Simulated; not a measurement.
# SeEu, B3LYP5: a self-consistent calculation at fixed positions

Program: an electronic-structure code (development build), plane waves with its own PAW datasets. The cell is a known structure type with other elements put in, at an estimated volume. It was generated, and needn't be a real material.

## Input

Lengths are in Å, energies in eV and positions fractional. Keys for the starting density, mixing and convergence are left out.

```yaml
crystal:
  lattice:
    - [0.0, 3.023488, 3.023488]
    - [3.023488, 0.0, 3.023488]
    - [3.023488, 3.023488, 0.0]
  atoms:
    - { symbol: Se, position: [0.5, 0.5, 0.5] }
    - { symbol: Eu, position: [0.0, 0.0, 0.0], spin: 7.0 }
kpoints:
  mp_grid: { grid: [5, 5, 5], shift: [0, 0, 0] }
magnetization:
  spin_polarized: true
scf:
  occupations: { method: fermi_dirac }
hamiltonian:
  pseudopotentials: { kind: paw }
  xc: b3lyp5
basis:
  ecutwfc: 420
```

## Result

- Free energy: -14253.4054 eV per cell, -7126.7027 eV per atom (its zero depends on the PAW datasets)
- Energy extrapolated to zero smearing: -14253.4051 eV per cell
- Valence electrons: 33
- k-points at the start of the run: 10
- Spin: collinear
- Total spin moment of the cell: about 7.0 μB

Electrons near each atom are the smooth valence density's integral over a sphere (radii in Å: Se 1.40, Eu 1.40). The spheres may overlap, only waves up to 11 Å⁻¹ are summed, and the values aren't ionic charges. The spin moments are the program's own, from other spheres that don't overlap.

| Atom | Electrons | Spin moment, μB |
|---|---|---|
| Se 1 | 15.23 | -0.04 |
| Eu 2 | 14.87 | 6.88 |

Long-wave Fourier components of the smooth valence density, as its integral over the cell times exp(-iG·r), in electrons:

| h k l | d, Å | Re | Im |
|---|---|---|---|
| 0 1 0 | 3.491 | -1.01 | 0.00 |
| 1 0 0 | 3.491 | -1.01 | 0.00 |
| 1 1 1 | 3.491 | -1.01 | 0.00 |
| 0 0 1 | 3.491 | -1.01 | 0.00 |
| 0 1 1 | 3.023 | 21.0 | 0.00 |
| 1 0 1 | 3.023 | 21.0 | 0.00 |
| 1 1 0 | 3.023 | 21.0 | 0.00 |
| 0 1 -1 | 2.138 | 15.0 | 0.00 |
| 1 0 -1 | 2.138 | 15.0 | 0.00 |
| 1 1 2 | 2.138 | 15.0 | 0.00 |
| 1 2 1 | 2.138 | 15.0 | 0.00 |
| 1 -1 0 | 2.138 | 15.0 | 0.00 |
| 2 1 1 | 2.138 | 15.0 | 0.00 |
| 0 1 2 | 1.823 | -1.81 | 0.00 |

This state isn't known to be the ground state.
